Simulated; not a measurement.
# HfP, PBE with spin-orbit coupling: a self-consistent calculation at fixed positions

Program: an electronic-structure code (development build), plane waves with its own PAW datasets. The cell is a known structure type with other elements put in, at an estimated volume, with no exact symmetry. It was generated, and needn't be a real material.

## Input

Lengths are in Å, energies in eV and positions fractional. Keys for the starting density, mixing and convergence are left out.

```yaml
crystal:
  lattice:
    - [-0.04035359, 2.57537288, 2.62748997]
    - [2.67606411, -0.1099073, 2.69704269]
    - [2.75403508, 2.72289756, -0.18787827]
  atoms:
    - { symbol: Hf, position: [0.014336, 0.000549, 0.987609] }
    - { symbol: P, position: [0.490703, 0.509728, 0.506675] }
kpoints:
  mp_grid: { grid: [6, 6, 5], shift: [0.0, 0.5, 0.5] }
magnetization:
  noncollinear: true
  spin_orbit: true
scf:
  occupations: { method: fermi_dirac }
hamiltonian:
  pseudopotentials: { kind: paw_fr }
  xc: pbe
basis:
  ecutwfc: 420
```

## Result

- Free energy: -16497.8375 eV per cell, -8248.9188 eV per atom (its zero depends on the PAW datasets)
- Energy extrapolated to zero smearing: -16497.8215 eV per cell
- Valence electrons: 31
- k-points at the start of the run: 90
- Spin: spinor wavefunctions, with every site's spin moment under 0.01 μB

Electrons near each atom are the smooth valence density's integral over a sphere (radii in Å: Hf 1.40, P 1.39). The spheres may overlap, only waves up to 11 Å⁻¹ are summed, and the values aren't ionic charges.

| Atom | Electrons |
|---|---|
| Hf 1 | 23.83 |
| P 2 | 4.72 |

Long-wave Fourier components of the smooth valence density, as the integral over the cell of the density times exp(-iG·r), in electrons:

| h k l | d, Å | Re | Im |
|---|---|---|---|
| 0 0 1 | 3.312 | 16.1 | 1.55 |
| 0 1 0 | 3.190 | 15.9 | 0.07 |
| 1 0 0 | 3.081 | 15.6 | -1.72 |
| 1 1 1 | 3.022 | 15.6 | -0.18 |
| 1 1 0 | 2.745 | 17.6 | -1.53 |
| 0 1 1 | 2.733 | 17.6 | 1.06 |
| 1 0 1 | 2.695 | 17.4 | -0.17 |
| 0 1 -1 | 2.020 | 12.6 | -1.00 |
| 1 0 -1 | 1.979 | 12.1 | -1.96 |
| 1 1 2 | 1.929 | 11.8 | 0.69 |
| 1 -1 0 | 1.909 | 11.6 | -0.96 |
| 1 2 1 | 1.897 | 11.6 | -0.24 |
| 2 1 1 | 1.839 | 11.0 | -1.15 |
| 1 1 -1 | 1.719 | 9.89 | -1.70 |

This state isn't known to be the ground state.
